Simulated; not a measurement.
# F6CdTi, r2SCAN +U: a self-consistent calculation at fixed positions

Program: an electronic-structure code (development build), plane waves with its own PAW datasets. The cell is strained, with displaced atoms. It was generated, and needn't be a real material.

## Input

Lengths are in Å, energies in eV and positions fractional. Keys for the starting density, mixing and convergence are left out.

```yaml
crystal:
  lattice:
    - [5.47274, -0.01754, 0.06687]
    - [-2.75156, 4.757406, -0.031309]
    - [-2.682423, 1.593815, 4.56125]
  atoms:
    - { symbol: F, position: [0.451815, 0.987219, 0.208711] }
    - { symbol: F, position: [0.00187, 0.218653, 0.180167] }
    - { symbol: F, position: [0.746457, 0.626884, 0.190721] }
    - { symbol: F, position: [0.613918, 0.049873, 0.786866] }
    - { symbol: F, position: [0.961811, 0.809003, 0.826242] }
    - { symbol: F, position: [0.217738, 0.36794, 0.8129] }
    - { symbol: Cd, position: [0.022405, 0.024111, 0.018646] }
    - { symbol: Ti, position: [0.514442, 0.501521, 0.487449] }
kpoints:
  mp_grid: { grid: [4, 4, 4], shift: [0.0, 0.0, 0.0] }
magnetization:
  spin_polarized: true
scf:
  occupations: { method: fermi_dirac }
hamiltonian:
  pseudopotentials: { kind: paw }
  xc: r2scan
  hubbard:
    projectors: all-electron-ortho-atomic
    sites: [{ species: Ti, l: d, u_eff: 3.06 }]
basis:
  ecutwfc: 500
```

## Result

- Free energy: -15624.7420 eV per cell, -1953.0927 eV per atom (its zero depends on the PAW datasets)
- Energy extrapolated to zero smearing: -15624.7340 eV per cell
- Valence electrons: 74
- k-points at the start of the run: 36
- Spin: collinear
- Total spin moment of the cell: about 2.0 μB

Electrons near each atom are the smooth valence density's integral over a sphere (radii in Å: F 0.96, Cd 1.40, Ti 1.40). The spheres may overlap, only waves up to 11 Å⁻¹ are summed, and the values aren't ionic charges. The spin moments are the program's own, from other spheres that don't overlap.

| Atom | Electrons | Spin moment, μB |
|---|---|---|
| F 1 | 6.68 | -0.04 |
| F 2 | 6.80 | 0.15 |
| F 3 | 6.72 | 0.06 |
| F 4 | 6.71 | -0.05 |
| F 5 | 6.80 | 0.12 |
| F 6 | 6.84 | 0.13 |
| Cd 7 | 20.70 | 0.31 |
| Ti 8 | 9.89 | 0.96 |

Eigenvalues of the Hubbard occupation matrices (spin up; spin down):

- Ti 8 3d: 0.05 0.07 0.12 0.29 0.99; 0.02 0.04 0.04 0.08 0.13

Long-wave Fourier components of the smooth valence density, as the integral over the cell of the density times exp(-iG·r), in electrons:

| h k l | d, Å | Re | Im |
|---|---|---|---|
| 0 0 1 | 4.593 | 20.9 | -2.74 |
| 1 0 0 | 4.503 | 9.96 | 2.41 |
| 0 1 0 | 4.488 | 14.5 | -4.24 |
| 1 -1 -1 | 4.465 | 12.2 | 2.84 |
| 1 -1 0 | 3.952 | 24.6 | 2.30 |
| 0 1 1 | 3.912 | 24.3 | -3.01 |
| 1 0 -1 | 3.858 | 22.2 | -2.96 |
| 1 0 1 | 2.814 | 25.5 | -0.65 |
| 0 1 -1 | 2.787 | 20.4 | -2.05 |
| 1 -1 -2 | 2.762 | 19.5 | -2.10 |
| 1 -2 -1 | 2.748 | 3.90 | -0.84 |
| 2 -1 -1 | 2.736 | 5.54 | -2.49 |
| 1 1 0 | 2.732 | 4.55 | -2.80 |
| 1 -1 1 | 2.406 | 5.27 | 0.47 |

This state isn't known to be the ground state.
